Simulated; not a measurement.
# S2TlCo2, r2SCAN: a self-consistent calculation at fixed positions

Program: an electronic-structure code (development build), plane waves with its own PAW datasets. The cell is strained, with displaced atoms. It was generated, and needn't be a real material.

## Input

Lengths are in Å, energies in eV and positions fractional. Keys for the starting density, mixing and convergence are left out.

```yaml
crystal:
  lattice:
    - [0.002016, 3.75126, 0.00779]
    - [3.7167, 0.002016, 0.003949]
    - [1.85252, 1.863148, -6.446626]
  atoms:
    - { symbol: S, position: [0.358585, 0.278527, 0.340714] }
    - { symbol: S, position: [0.666363, 0.667325, 0.691109] }
    - { symbol: Tl, position: [0.963162, 0.033317, 0.045318] }
    - { symbol: Co, position: [0.751047, 0.234161, 0.494958] }
    - { symbol: Co, position: [0.290757, 0.73941, 0.468259] }
kpoints:
  mp_grid: { grid: [5, 5, 3], shift: [0.5, 0.5, 0.5] }
magnetization:
  spin_polarized: true
scf:
  occupations: { method: fermi_dirac }
hamiltonian:
  pseudopotentials: { kind: paw }
  xc: r2scan
basis:
  ecutwfc: 500
```

## Result

- Free energy: -23534.3008 eV per cell, -4706.8602 eV per atom (its zero depends on the PAW datasets)
- Energy extrapolated to zero smearing: -23534.2566 eV per cell
- Valence electrons: 59
- k-points at the start of the run: 38
- Spin: collinear
- Total spin moment of the cell: about 2.3 μB

Electrons near each atom are the smooth valence density's integral over a sphere (radii in Å: S 1.32, Tl 1.40, Co 1.39). The spheres may overlap, only waves up to 11 Å⁻¹ are summed, and the values aren't ionic charges. The spin moments are the program's own, from other spheres that don't overlap.

| Atom | Electrons | Spin moment, μB |
|---|---|---|
| S 1 | 6.22 | 0.03 |
| S 2 | 5.48 | 0.08 |
| Tl 3 | 11.18 | 0.00 |
| Co 4 | 17.40 | 1.09 |
| Co 5 | 17.48 | 0.96 |

Long-wave Fourier components of the smooth valence density, as the integral over the cell of the density times exp(-iG·r), in electrons:

| h k l | d, Å | Re | Im |
|---|---|---|---|
| 0 0 1 | 6.452 | -25.1 | -6.25 |
| 1 0 0 | 3.606 | 0.73 | 2.61 |
| 1 0 1 | 3.598 | 6.13 | 0.12 |
| 0 1 0 | 3.574 | 6.16 | -2.02 |
| 0 1 1 | 3.570 | 4.38 | -3.81 |
| 0 0 2 | 3.226 | 27.9 | 2.63 |
| 1 0 -1 | 2.833 | 15.2 | 2.04 |
| 1 0 2 | 2.821 | 11.6 | -3.32 |
| 0 1 -1 | 2.815 | 8.37 | 1.79 |
| 0 1 2 | 2.809 | 5.52 | -5.75 |
| 1 1 1 | 2.642 | -13.6 | -3.17 |
| 1 -1 0 | 2.639 | -13.6 | 6.50 |
| 1 1 0 | 2.449 | 25.6 | -1.11 |
| 1 -1 -1 | 2.444 | 24.1 | -3.42 |

This state isn't known to be the ground state.
